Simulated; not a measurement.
# CoN2C2S2, PBE: a self-consistent calculation at fixed positions

Program: an electronic-structure code (development build), plane waves with its own PAW datasets. The cell is strained, with displaced atoms. It was generated, and needn't be a real material.

## Input

Lengths are in Å, energies in eV and positions fractional. Keys for the starting density, mixing and convergence are left out.

```yaml
crystal:
  lattice:
    - [0.014493, 3.805267, -0.050966]
    - [5.298613, -1.881899, -0.011408]
    - [1.778621, 0.087718, -5.837549]
  atoms:
    - { symbol: Co, position: [0.980584, 0.997191, 0.010599] }
    - { symbol: "N", position: [0.869413, 0.723836, 0.842425] }
    - { symbol: "N", position: [0.105348, 0.271583, 0.182102] }
    - { symbol: C, position: [0.7622, 0.514713, 0.749925] }
    - { symbol: C, position: [0.202047, 0.476164, 0.216602] }
    - { symbol: S, position: [0.627103, 0.248599, 0.749072] }
    - { symbol: S, position: [0.397067, 0.769852, 0.244437] }
kpoints:
  mp_grid: { grid: [5, 4, 3], shift: [0.5, 0.5, 0.5] }
magnetization:
  spin_polarized: false
scf:
  occupations: { method: fermi_dirac }
  lower_state_search: "off"
hamiltonian:
  pseudopotentials: { kind: paw }
  xc: pbe
basis:
  ecutwfc: 420
```

## Result

- Free energy: -8195.2531 eV per cell, -1170.7504 eV per atom (its zero depends on the PAW datasets)
- Energy extrapolated to zero smearing: -8195.1635 eV per cell
- Valence electrons: 47
- k-points at the start of the run: 30
- Spin: not polarised

Electrons near each atom are the smooth valence density's integral over a sphere (radii in Å: Co 1.39, N 1.02, C 1.06, S 1.32). The spheres may overlap, only waves up to 11 Å⁻¹ are summed, and the values aren't ionic charges.

| Atom | Electrons |
|---|---|
| Co 1 | 16.59 |
| N 2 | 4.86 |
| N 3 | 5.32 |
| C 4 | 4.63 |
| C 5 | 4.88 |
| S 6 | 6.14 |
| S 7 | 5.68 |

Long-wave Fourier components of the smooth valence density, as its integral over the cell times exp(-iG·r), in electrons:

| h k l | d, Å | Re | Im |
|---|---|---|---|
| 0 0 1 | 5.823 | 20.6 | -1.24 |
| 0 1 0 | 5.065 | 7.97 | 0.10 |
| 0 1 1 | 4.552 | 13.5 | -0.75 |
| 1 -1 0 | 3.562 | 12.7 | 1.71 |
| 1 0 0 | 3.561 | 15.0 | 2.59 |
| 0 1 -1 | 3.358 | 12.8 | 2.14 |
| 1 0 1 | 3.231 | 2.92 | -0.08 |
| 1 -1 -1 | 3.152 | 0.84 | 2.06 |
| 1 -1 1 | 2.937 | 26.5 | 1.15 |
| 0 1 2 | 2.930 | 11.3 | 0.27 |
| 0 0 2 | 2.912 | -0.09 | -2.24 |
| 1 0 -1 | 2.876 | 25.4 | 3.06 |
| 0 2 1 | 2.626 | 12.2 | -0.01 |
| 1 1 1 | 2.551 | 6.49 | 2.02 |

This state isn't known to be the ground state.
